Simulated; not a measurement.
# Al2ZnTe4Ag, HSE06: a self-consistent calculation at fixed positions

Program: an electronic-structure code (development build), plane waves with its own PAW datasets. The cell is a crystal's, with a point defect. It was generated, and needn't be a real material.

## Input

Lengths are in Å, energies in eV and positions fractional. Keys for the starting density, mixing and convergence are left out.

```yaml
crystal:
  lattice:
    - [0.090357, 6.199469, -0.052289]
    - [6.135846, 0.090357, 0.06173]
    - [3.050234, 3.198165, -6.221918]
  atoms:
    - { symbol: Al, position: [0.505187, 0.504302, 0.033899] }
    - { symbol: Zn, position: [0.011228, 0.040924, 0.009392] }
    - { symbol: Al, position: [0.785169, 0.231447, 0.491635] }
    - { symbol: Te, position: [0.355935, 0.397599, 0.761777] }
    - { symbol: Te, position: [0.612782, 0.121555, 0.274258] }
    - { symbol: Te, position: [0.875619, 0.856558, 0.738362] }
    - { symbol: Te, position: [0.15142, 0.635802, 0.236433] }
    - { symbol: Ag, position: [0.403131, 0.888096, 0.734089] }
kpoints:
  mp_grid: { grid: [2, 2, 2], shift: [0, 0, 0] }
magnetization:
  spin_polarized: false
scf:
  occupations: { method: fermi_dirac }
hamiltonian:
  pseudopotentials: { kind: paw }
  xc: hse06
basis:
  ecutwfc: 420
```

## Result

The hybrid ran on the mesh above. Its free energy and density were then corrected to a 3×3×3 mesh, by adding the change that a PBE run showed between the two meshes.

- Free energy: -39927.3281 eV per cell, -4990.9160 eV per atom (its zero depends on the PAW datasets)
- Valence electrons: 101
- k-points at the start of the run: 8
- Spin: not polarised

Electrons near each atom are the smooth valence density's integral over a sphere (radii in Å: Al 1.40, Zn 1.40, Te 1.40, Ag 1.40). The spheres may overlap, only waves up to 11 Å⁻¹ are summed, and the values aren't ionic charges.

| Atom | Electrons |
|---|---|
| Al 1 | 2.16 |
| Zn 2 | 11.17 |
| Al 3 | 2.00 |
| Te 4 | 14.13 |
| Te 5 | 14.23 |
| Te 6 | 14.18 |
| Te 7 | 14.23 |
| Ag 8 | 18.13 |

Long-wave Fourier components of the smooth valence density, as its integral over the cell times exp(-iG·r), in electrons:

| h k l | d, Å | Re | Im |
|---|---|---|---|
| 0 0 1 | 6.225 | 8.12 | 16.1 |
| 1 0 1 | 5.587 | 19.0 | -15.5 |
| 0 1 0 | 5.547 | 19.8 | 9.74 |
| 1 0 0 | 5.509 | -5.67 | -11.8 |
| 0 1 1 | 5.457 | -9.02 | 8.08 |
| 1 1 1 | 4.425 | 24.5 | -10.1 |
| 1 -1 0 | 4.296 | -6.11 | 5.92 |
| 1 1 0 | 3.611 | 7.21 | 26.3 |
| 1 1 2 | 3.603 | 8.77 | -32.7 |
| 1 -1 1 | 3.580 | 10.5 | 29.6 |
| 1 -1 -1 | 3.493 | 14.7 | -25.5 |
| 1 0 2 | 3.476 | 17.4 | 6.54 |
| 0 1 -1 | 3.470 | 14.3 | -9.55 |
| 1 0 -1 | 3.421 | 3.03 | 5.51 |

This state isn't known to be the ground state.
